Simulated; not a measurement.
# Au2Cr2S4Sr2N, r2SCAN +U: a self-consistent calculation at fixed positions

Program: an electronic-structure code (development build), plane waves with its own PAW datasets. The cell is a stack of two films. It was generated, and needn't be a real material.

## Input

Lengths are in Å, energies in eV and positions fractional. Keys for the starting density, mixing and convergence are left out.

```yaml
crystal:
  lattice:
    - [3.614717, -0.034936, 0.007801]
    - [0.069019, -6.999611, 0.01042]
    - [0.020514, -0.013868, 9.399323]
  atoms:
    - { symbol: Au, position: [0.773691, 0.28811, 0.161767] }
    - { symbol: Au, position: [0.28945, 0.40612, 0.462356] }
    - { symbol: Cr, position: [0.29663, 0.789646, 0.150251] }
    - { symbol: Cr, position: [0.784238, 0.900521, 0.459726] }
    - { symbol: S, position: [0.755373, 0.58215, 0.084853] }
    - { symbol: S, position: [0.219428, 0.691781, 0.389647] }
    - { symbol: S, position: [0.737362, 0.008223, 0.21743] }
    - { symbol: S, position: [0.26274, 0.107456, 0.53043] }
    - { symbol: Sr, position: [0.487867, 0.337825, 0.880684] }
    - { symbol: Sr, position: [0.046505, 0.753322, 0.889346] }
    - { symbol: "N", position: [0.989299, 0.461605, 0.70287] }
  symmetry: { detect: false, time_reversal: true }
kpoints:
  mp_grid: { grid: [5, 3, 2], shift: [0.5, 0.5, 0.0] }
magnetization:
  spin_polarized: true
scf:
  occupations: { method: fermi_dirac }
  lower_state_search: "off"
hamiltonian:
  pseudopotentials: { kind: paw }
  xc: r2scan
  hubbard:
    projectors: all-electron-ortho-atomic
    sites: [{ species: Cr, l: d, u: 4.13, j: 0.66 }]
basis:
  ecutwfc: 500
```

## Result

- Free energy: -44208.2210 eV per cell, -4018.9292 eV per atom (its zero depends on the PAW datasets)
- Energy extrapolated to zero smearing: -44208.1690 eV per cell
- Valence electrons: 115
- k-points at the start of the run: 16
- Spin: collinear
- Total spin moment of the cell: about -1.0 μB

Electrons near each atom are the smooth valence density's integral over a sphere (radii in Å: Au 1.40, Cr 1.40, S 1.32, Sr 1.40, N 1.02). The spheres may overlap, only waves up to 11 Å⁻¹ are summed, and the values aren't ionic charges. The spin moments are the program's own, from other spheres that don't overlap.

| Atom | Electrons | Spin moment, μB |
|---|---|---|
| Au 1 | 18.39 | 0.01 |
| Au 2 | 18.17 | -0.08 |
| Cr 3 | 13.48 | -3.15 |
| Cr 4 | 13.33 | 3.13 |
| S 5 | 5.92 | 0.03 |
| S 6 | 5.87 | -0.06 |
| S 7 | 5.94 | 0.04 |
| S 8 | 5.59 | -0.11 |
| Sr 9 | 8.15 | 0.01 |
| Sr 10 | 8.28 | -0.01 |
| N 11 | 4.45 | -0.96 |

Long-wave Fourier components of the smooth valence density, as its integral over the cell times exp(-iG·r), in electrons:

| h k l | d, Å | Re | Im |
|---|---|---|---|
| 0 0 1 | 9.399 | -5.06 | -27.8 |
| 0 1 0 | 6.999 | -10.9 | -2.54 |
| 0 1 1 | 5.621 | -2.33 | -2.76 |
| 0 1 -1 | 5.606 | -3.89 | 9.63 |
| 0 0 2 | 4.700 | 14.5 | -4.01 |
| 0 1 2 | 3.907 | -7.35 | -0.19 |
| 0 1 -2 | 3.896 | 4.50 | 5.24 |
| 1 0 0 | 3.614 | 1.87 | -1.26 |
| 0 2 0 | 3.499 | -13.7 | 31.0 |
| 1 0 1 | 3.378 | 5.84 | 15.1 |
| 1 0 -1 | 3.369 | -7.69 | 6.95 |
| 0 2 1 | 3.283 | -15.6 | 1.54 |
| 0 2 -1 | 3.276 | -29.0 | -20.1 |
| 1 1 0 | 3.237 | 11.1 | 18.9 |

This state isn't known to be the ground state.
